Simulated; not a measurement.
# In2F10Ca2O, a composed functional: a self-consistent calculation at fixed positions

Program: an electronic-structure code (development build), plane waves with its own PAW datasets. The cell is a crystal's, with a point defect. It was generated, and needn't be a real material.

## Input

Lengths are in Å, energies in eV and positions fractional. Keys for the starting density, mixing and convergence are left out.

```yaml
crystal:
  lattice:
    - [4.731101, 3.481225, 0.006618]
    - [4.795481, -3.570802, -0.073524]
    - [3.525122, -0.11662, -7.239426]
  atoms:
    - { symbol: In, position: [0.97826, 0.967717, 0.989668] }
    - { symbol: In, position: [0.026008, 0.973687, 0.512316] }
    - { symbol: F, position: [0.756316, 0.789732, 0.128011] }
    - { symbol: F, position: [0.194956, 0.208915, 0.399427] }
    - { symbol: F, position: [0.239327, 0.202564, 0.901058] }
    - { symbol: F, position: [0.802947, 0.745238, 0.611236] }
    - { symbol: Ca, position: [0.540721, 0.444353, 0.763731] }
    - { symbol: Ca, position: [0.468543, 0.514432, 0.25893] }
    - { symbol: F, position: [0.719831, 0.309638, 0.048483] }
    - { symbol: F, position: [0.696422, 0.28562, 0.480832] }
    - { symbol: F, position: [0.225708, 0.686535, 0.954277] }
    - { symbol: F, position: [0.297979, 0.705459, 0.535426] }
    - { symbol: F, position: [0.877008, 0.080804, 0.775969] }
    - { symbol: F, position: [0.038807, 0.937676, 0.251901] }
    - { symbol: O, position: [0.536668, 0.010513, 0.422876] }
kpoints:
  mp_grid: { grid: [4, 4, 3], shift: [0.5, 0.0, 0.5] }
magnetization:
  spin_polarized: false
scf:
  occupations: { method: fermi_dirac, width: 0.0508 }
  lower_state_search: "off"
hamiltonian:
  pseudopotentials: { kind: paw }
  xc: { exchange: r2scan, correlation: pbe }
basis:
  ecutwfc: 500
```

## Result

- Free energy: -23539.1254 eV per cell, -1569.2750 eV per atom (its zero depends on the PAW datasets)
- Energy extrapolated to zero smearing: -23539.1222 eV per cell
- Valence electrons: 122
- k-points at the start of the run: 24
- Spin: not polarised

Electrons near each atom are the smooth valence density's integral over a sphere (radii in Å: In 1.40, F 0.96, Ca 1.40, O 0.95). The spheres may overlap, only waves up to 11 Å⁻¹ are summed, and the values aren't ionic charges.

| Atom | Electrons |
|---|---|
| In 1 | 12.63 |
| In 2 | 12.37 |
| F 3 | 6.92 |
| F 4 | 6.85 |
| F 5 | 6.75 |
| F 6 | 6.77 |
| Ca 7 | 8.26 |
| Ca 8 | 8.25 |
| F 9 | 6.75 |
| F 10 | 6.73 |
| F 11 | 6.81 |
| F 12 | 6.81 |
| F 13 | 6.87 |
| F 14 | 6.76 |
| O 15 | 5.18 |

Long-wave Fourier components of the smooth valence density, as its integral over the cell times exp(-iG·r), in electrons:

| h k l | d, Å | Re | Im |
|---|---|---|---|
| 0 0 1 | 7.213 | -4.46 | -1.20 |
| 0 1 0 | 5.453 | 19.5 | 0.84 |
| 1 0 0 | 5.418 | 11.8 | 4.49 |
| 0 1 1 | 5.162 | -1.06 | -3.18 |
| 1 0 1 | 5.015 | 4.38 | 4.95 |
| 1 1 1 | 4.699 | 1.43 | 8.28 |
| 1 1 0 | 4.268 | 40.4 | 9.19 |
| 1 0 -1 | 3.869 | 7.28 | -0.62 |
| 0 1 -1 | 3.830 | -6.44 | 1.77 |
| 1 1 2 | 3.674 | 10.3 | 0.20 |
| 0 0 2 | 3.607 | 21.2 | 5.66 |
| 0 1 2 | 3.538 | 36.5 | 7.58 |
| 1 -1 0 | 3.525 | 31.4 | -5.59 |
| 1 0 2 | 3.452 | 35.6 | -7.72 |

This state isn't known to be the ground state.
